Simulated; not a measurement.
# Au2Ge2Ca, HSE06: a self-consistent calculation at fixed positions

Program: an electronic-structure code (development build), plane waves with its own PAW datasets. The cell is a known structure type with other elements put in, then strained and with its atoms displaced. It was generated, and needn't be a real material.

## Input

Lengths are in Å, energies in eV and positions fractional. Keys for the starting density, mixing and convergence are left out.

```yaml
crystal:
  lattice:
    - [0.00351, 4.232607, -0.001919]
    - [4.217387, 0.00351, 0.000923]
    - [2.109283, 2.120481, -5.312364]
  atoms:
    - { symbol: Au, position: [0.757093, 0.257872, 0.496975] }
    - { symbol: Au, position: [0.256409, 0.74566, 0.494148] }
    - { symbol: Ge, position: [0.389145, 0.38883, 0.216848] }
    - { symbol: Ge, position: [0.61246, 0.608806, 0.780997] }
    - { symbol: Ca, position: [0.00219, 0.007374, 0.999129] }
kpoints:
  mp_grid: { grid: [3, 3, 2], shift: [0, 0, 0] }
magnetization:
  spin_polarized: false
scf:
  occupations: { method: fermi_dirac }
hamiltonian:
  pseudopotentials: { kind: paw }
  xc: hse06
basis:
  ecutwfc: 420
```

## Result

The hybrid ran on the mesh above. Its free energy and density were then corrected to a 5×5×4 mesh, by adding the change that a PBE run showed between the two meshes.

- Free energy: -36715.7550 eV per cell, -7343.1510 eV per atom (its zero depends on the PAW datasets)
- Valence electrons: 76
- k-points at the start of the run: 10
- Spin: not polarised

Electrons near each atom are the smooth valence density's integral over a sphere (radii in Å: Au 1.40, Ge 1.40, Ca 1.40). The spheres may overlap, only waves up to 11 Å⁻¹ are summed, and the values aren't ionic charges.

| Atom | Electrons |
|---|---|
| Au 1 | 18.10 |
| Au 2 | 18.10 |
| Ge 3 | 13.29 |
| Ge 4 | 13.25 |
| Ca 5 | 8.43 |

Long-wave Fourier components of the smooth valence density, as its integral over the cell times exp(-iG·r), in electrons:

| h k l | d, Å | Re | Im |
|---|---|---|---|
| 0 0 1 | 5.312 | -19.4 | -0.82 |
| 1 0 1 | 3.933 | -10.9 | -0.08 |
| 1 0 0 | 3.931 | -10.0 | -0.01 |
| 0 1 0 | 3.920 | -11.3 | -0.43 |
| 0 1 1 | 3.919 | -9.08 | -0.50 |
| 1 1 1 | 2.990 | 1.43 | 0.48 |
| 1 -1 0 | 2.985 | 1.43 | 0.68 |
| 1 0 2 | 2.717 | 13.6 | 0.06 |
| 1 0 -1 | 2.715 | 13.9 | -0.21 |
| 0 1 -1 | 2.713 | 14.2 | -0.28 |
| 0 1 2 | 2.711 | 12.2 | -0.06 |
| 0 0 2 | 2.656 | 9.19 | 0.99 |
| 1 1 2 | 2.606 | 29.2 | -0.13 |
| 1 1 0 | 2.605 | 28.4 | -1.38 |

This state isn't known to be the ground state.
